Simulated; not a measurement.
# ZrSn3, a composed functional: a self-consistent calculation at fixed positions

Program: an electronic-structure code (development build), plane waves with its own PAW datasets. The cell is a known structure type with other elements put in, then strained and with its atoms displaced. It was generated, and needn't be a real material.

## Input

Lengths are in Å, energies in eV and positions fractional. Keys for the starting density, mixing and convergence are left out.

```yaml
crystal:
  lattice:
    - [4.491961, 0.042776, -0.032766]
    - [0.042776, 4.540825, -0.095072]
    - [-0.032766, -0.095072, 4.589356]
  atoms:
    - { symbol: Zr, position: [0.065995, 0.994789, 0.013772] }
    - { symbol: Sn, position: [0.060388, 0.528726, 0.483651] }
    - { symbol: Sn, position: [0.499795, 0.999464, 0.494485] }
    - { symbol: Sn, position: [0.524232, 0.479741, 0.012771] }
kpoints:
  mp_grid: { grid: [4, 4, 4], shift: [0.5, 0.0, 0.0] }
magnetization:
  spin_polarized: false
scf:
  occupations: { method: fermi_dirac }
  lower_state_search: "off"
hamiltonian:
  pseudopotentials: { kind: paw }
  xc: { exchange: { pbe: 0.71, b88: 0.29 }, correlation: lyp }
basis:
  ecutwfc: 420
```

## Result

- Free energy: -22264.3793 eV per cell, -5566.0948 eV per atom (its zero depends on the PAW datasets)
- Energy extrapolated to zero smearing: -22264.3281 eV per cell
- Valence electrons: 54
- k-points at the start of the run: 32
- Spin: not polarised

Electrons near each atom are the smooth valence density's integral over a sphere (radii in Å: Zr 1.40, Sn 1.40). The spheres may overlap, only waves up to 11 Å⁻¹ are summed, and the values aren't ionic charges.

| Atom | Electrons |
|---|---|
| Zr 1 | 10.02 |
| Sn 2 | 12.38 |
| Sn 3 | 12.39 |
| Sn 4 | 12.37 |

Long-wave Fourier components of the smooth valence density, as its integral over the cell times exp(-iG·r), in electrons:

| h k l | d, Å | Re | Im |
|---|---|---|---|
| 0 0 1 | 4.586 | -2.23 | -3.10 |
| 0 1 0 | 4.537 | -1.96 | 0.89 |
| 1 0 0 | 4.491 | -3.59 | -5.80 |
| 0 1 -1 | 3.294 | -2.51 | -3.19 |
| 1 0 -1 | 3.231 | -1.68 | 2.29 |
| 1 1 0 | 3.222 | -1.50 | 1.94 |
| 1 0 1 | 3.187 | -2.61 | 1.54 |
| 1 -1 0 | 3.163 | -3.16 | -3.42 |
| 0 1 1 | 3.161 | -2.40 | -1.75 |
| 1 1 -1 | 2.687 | 25.5 | -5.86 |
| 1 -1 1 | 2.627 | 25.4 | -5.58 |
| 1 1 1 | 2.589 | 24.8 | -5.83 |
| 1 -1 -1 | 2.581 | 25.3 | -5.49 |
| 0 0 2 | 2.293 | 22.3 | -0.01 |

This state isn't known to be the ground state.
